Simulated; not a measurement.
# SN2PH3, a composed functional: a self-consistent calculation at fixed positions

Program: an electronic-structure code (development build), plane waves with its own PAW datasets. The system is an isolated atom, molecule or cluster in a periodic box.

## Input

Lengths are in Å, energies in eV and positions fractional. Keys for the starting density, mixing and convergence are left out.

```yaml
crystal:
  lattice:
    - [12.049273, 0.0, 0.0]
    - [0.0, 11.3208, 0.0]
    - [0.0, 0.0, 12.482887]
  atoms:
    - { symbol: S, position: [0.604940725, 0.470557653, 0.618663781] }
    - { symbol: "N", position: [0.46412467, 0.420480628, 0.616365227] }
    - { symbol: P, position: [0.395059275, 0.430829836, 0.510449315] }
    - { symbol: "N", position: [0.451575495, 0.498391296, 0.391617167] }
    - { symbol: H, position: [0.583627635, 0.578392525, 0.568368301] }
    - { symbol: H, position: [0.525538333, 0.447851522, 0.381336219] }
    - { symbol: H, position: [0.48016564, 0.579519372, 0.414081004] }
kpoints:
  mp_grid: { grid: [1, 1, 1], shift: [0.0, 0.0, 0.0] }
magnetization:
  spin_polarized: false
scf:
  occupations: { method: fermi_dirac }
  lower_state_search: "off"
hamiltonian:
  pseudopotentials: { kind: paw }
  xc: { exchange: rpbe, correlation: none }
basis:
  ecutwfc: 420
```

## Result

- Free energy: -2435.3022 eV per cell, -347.9003 eV per atom (its zero depends on the PAW datasets)
- Energy extrapolated to zero smearing: -2435.3022 eV per cell
- Valence electrons: 24
- k-points at the start of the run: 1
- Spin: not polarised

Electrons near each atom are the smooth valence density's integral over a sphere (radii in Å: S 1.32, N 1.02, P 1.39, H 0.66). The spheres may overlap, only waves up to 11 Å⁻¹ are summed, and the values aren't ionic charges.

| Atom | Electrons |
|---|---|
| S 1 | 5.52 |
| N 2 | 5.03 |
| P 3 | 5.54 |
| N 4 | 5.25 |
| H 5 | 0.74 |
| H 6 | 0.88 |
| H 7 | 0.96 |

Long-wave Fourier components of the smooth valence density, as its integral over the cell times exp(-iG·r), in electrons:

| h k l | d, Å | Re | Im |
|---|---|---|---|
| 0 0 1 | 12.483 | -18.6 | 3.70 |
| 1 0 0 | 12.049 | -20.2 | -1.53 |
| 0 1 0 | 11.321 | -21.5 | -4.87 |
| 1 0 1 | 8.669 | 13.1 | -0.92 |
| 1 0 -1 | 8.669 | 18.0 | 4.44 |
| 0 1 1 | 8.386 | 18.7 | 0.83 |
| 0 1 -1 | 8.386 | 14.4 | 6.80 |
| 1 1 0 | 8.251 | 17.0 | 5.17 |
| 1 -1 0 | 8.251 | 19.3 | -2.83 |
| 1 1 1 | 6.883 | -12.4 | -2.60 |
| 1 1 -1 | 6.883 | -13.3 | -6.39 |
| 1 -1 1 | 6.883 | -10.8 | 3.92 |
| 1 -1 -1 | 6.883 | -19.4 | -0.57 |
| 0 0 2 | 6.241 | 6.43 | -4.52 |

This state isn't known to be the ground state.
